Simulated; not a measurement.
# YH2, PBE0: a self-consistent calculation at fixed positions

Program: an electronic-structure code (development build), plane waves with its own PAW datasets. The cell is a known structure type with other elements put in, at an estimated volume. It was generated, and needn't be a real material.

## Input

Lengths are in Å, energies in eV and positions fractional. Keys for the starting density, mixing and convergence are left out.

```yaml
crystal:
  lattice:
    - [0.0, 2.639196, 2.639196]
    - [2.639196, 0.0, 2.639196]
    - [2.639196, 2.639196, 0.0]
  atoms:
    - { symbol: "Y", position: [0.0, 0.0, 0.0] }
    - { symbol: H, position: [0.25, 0.25, 0.25] }
    - { symbol: H, position: [0.75, 0.75, 0.75] }
kpoints:
  mp_grid: { grid: [4, 4, 4], shift: [0, 0, 0] }
magnetization:
  spin_polarized: false
scf:
  occupations: { method: fermi_dirac }
hamiltonian:
  pseudopotentials: { kind: paw }
  xc: pbe0
basis:
  ecutwfc: 420
```

## Result

The hybrid ran on the mesh above. Its free energy and density were then corrected to a 6×6×6 mesh, by adding the change that a PBE run showed between the two meshes.

- Free energy: -3884.9802 eV per cell, -1294.9934 eV per atom (its zero depends on the PAW datasets)
- Valence electrons: 13
- k-points at the start of the run: 8
- Spin: not polarised

Electrons near each atom are the smooth valence density's integral over a sphere (radii in Å: Y 1.40, H 0.66). The spheres may overlap, only waves up to 11 Å⁻¹ are summed, and the values aren't ionic charges.

| Atom | Electrons |
|---|---|
| Y 1 | 8.80 |
| H 2 | 0.68 |
| H 3 | 0.68 |

Long-wave Fourier components of the smooth valence density, as its integral over the cell times exp(-iG·r), in electrons:

| h k l | d, Å | Re | Im |
|---|---|---|---|
| 0 0 1 | 3.047 | 5.26 | 0.00 |
| 0 1 0 | 3.047 | 5.26 | 0.00 |
| 1 0 0 | 3.047 | 5.26 | 0.00 |
| 1 1 1 | 3.047 | 5.26 | 0.00 |
| 0 1 1 | 2.639 | 3.13 | 0.00 |
| 1 0 1 | 2.639 | 3.13 | 0.00 |
| 1 1 0 | 2.639 | 3.13 | 0.00 |
| 0 1 -1 | 1.866 | 3.33 | 0.00 |
| 1 0 -1 | 1.866 | 3.33 | 0.00 |
| 1 1 2 | 1.866 | 3.33 | 0.00 |
| 1 -1 0 | 1.866 | 3.33 | 0.00 |
| 1 2 1 | 1.866 | 3.33 | 0.00 |
| 2 1 1 | 1.866 | 3.33 | 0.00 |
| 0 1 2 | 1.591 | 1.56 | 0.00 |

This state isn't known to be the ground state.
